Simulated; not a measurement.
# Ba2GdMoO6, PBEsol +U: a self-consistent calculation at fixed positions

Program: an electronic-structure code (development build), plane waves with its own PAW datasets. The cell is a known structure type with other elements put in, at an estimated volume. It was generated, and needn't be a real material.

## Input

Lengths are in Å, energies in eV and positions fractional. Keys for the starting density, mixing and convergence are left out.

```yaml
crystal:
  lattice:
    - [0.0, 4.247062, 4.247062]
    - [4.247062, 0.0, 4.247062]
    - [4.247062, 4.247062, 0.0]
  atoms:
    - { symbol: Ba, position: [0.25, 0.25, 0.25], spin: 0.0 }
    - { symbol: Ba, position: [0.75, 0.75, 0.75], spin: 0.0 }
    - { symbol: Gd, position: [0.5, 0.5, 0.5], spin: 7.0 }
    - { symbol: Mo, position: [0.0, 0.0, 0.0], spin: 2.0 }
    - { symbol: O, position: [0.763, 0.237, 0.237], spin: 0.0 }
    - { symbol: O, position: [0.237, 0.763, 0.237], spin: 0.0 }
    - { symbol: O, position: [0.237, 0.763, 0.763], spin: 0.0 }
    - { symbol: O, position: [0.763, 0.237, 0.763], spin: 0.0 }
    - { symbol: O, position: [0.237, 0.237, 0.763], spin: 0.0 }
    - { symbol: O, position: [0.763, 0.763, 0.237], spin: 0.0 }
kpoints:
  mp_grid: { grid: [4, 4, 4], shift: [0.0, 0.0, 0.0] }
magnetization:
  spin_polarized: true
scf:
  occupations: { method: fermi_dirac }
hamiltonian:
  pseudopotentials: { kind: paw }
  xc: pbesol
  hubbard:
    projectors: all-electron-ortho-atomic
    sites:
      - { species: Gd, l: f, u_eff: 4.35 }
      - { species: Mo, l: d, u_eff: 3.25 }
    double_counting: amf
basis:
  ecutwfc: 420
```

## Result

- Free energy: -29230.2663 eV per cell, -2923.0266 eV per atom (its zero depends on the PAW datasets)
- Energy extrapolated to zero smearing: -29230.2551 eV per cell
- Valence electrons: 88
- k-points at the start of the run: 36 (the crystal's symmetry wasn't imposed)
- Spin: collinear
- Total spin moment of the cell: about 2.0 μB

Electrons near each atom are the smooth valence density's integral over a sphere (radii in Å: Ba 1.40, Gd 1.40, Mo 1.40, O 0.95). The spheres may overlap, only waves up to 11 Å⁻¹ are summed, and the values aren't ionic charges. The spin moments are the program's own, from other spheres that don't overlap.

| Atom | Electrons | Spin moment, μB |
|---|---|---|
| Ba 1 | 7.34 | 0.01 |
| Ba 2 | 7.34 | 0.01 |
| Gd 3 | 16.08 | 0.97 |
| Mo 4 | 13.08 | 0.44 |
| O 5 | 5.66 | 0.03 |
| O 6 | 5.66 | 0.03 |
| O 7 | 5.66 | 0.03 |
| O 8 | 5.66 | 0.03 |
| O 9 | 5.66 | 0.03 |
| O 10 | 5.66 | 0.03 |

Long-wave Fourier components of the smooth valence density, as its integral over the cell times exp(-iG·r), in electrons:

| h k l | d, Å | Re | Im |
|---|---|---|---|
| 0 0 1 | 4.904 | -0.79 | 0.00 |
| 0 1 0 | 4.904 | -0.79 | 0.00 |
| 1 0 0 | 4.904 | -0.79 | 0.00 |
| 1 1 1 | 4.904 | -0.81 | 0.00 |
| 0 1 1 | 4.247 | 22.7 | 0.00 |
| 1 0 1 | 4.247 | 22.7 | 0.00 |
| 1 1 0 | 4.247 | 22.7 | 0.00 |
| 0 1 -1 | 3.003 | 16.1 | 0.00 |
| 1 0 -1 | 3.003 | 16.1 | 0.00 |
| 1 1 2 | 3.003 | 15.9 | 0.00 |
| 1 -1 0 | 3.003 | 16.1 | 0.00 |
| 1 2 1 | 3.003 | 15.9 | 0.00 |
| 2 1 1 | 3.003 | 15.9 | 0.00 |
| 0 1 2 | 2.561 | -3.36 | 0.00 |

A later search on this cell and these settings reached a state 2.1 meV per atom lower, so the state above isn't the ground state.
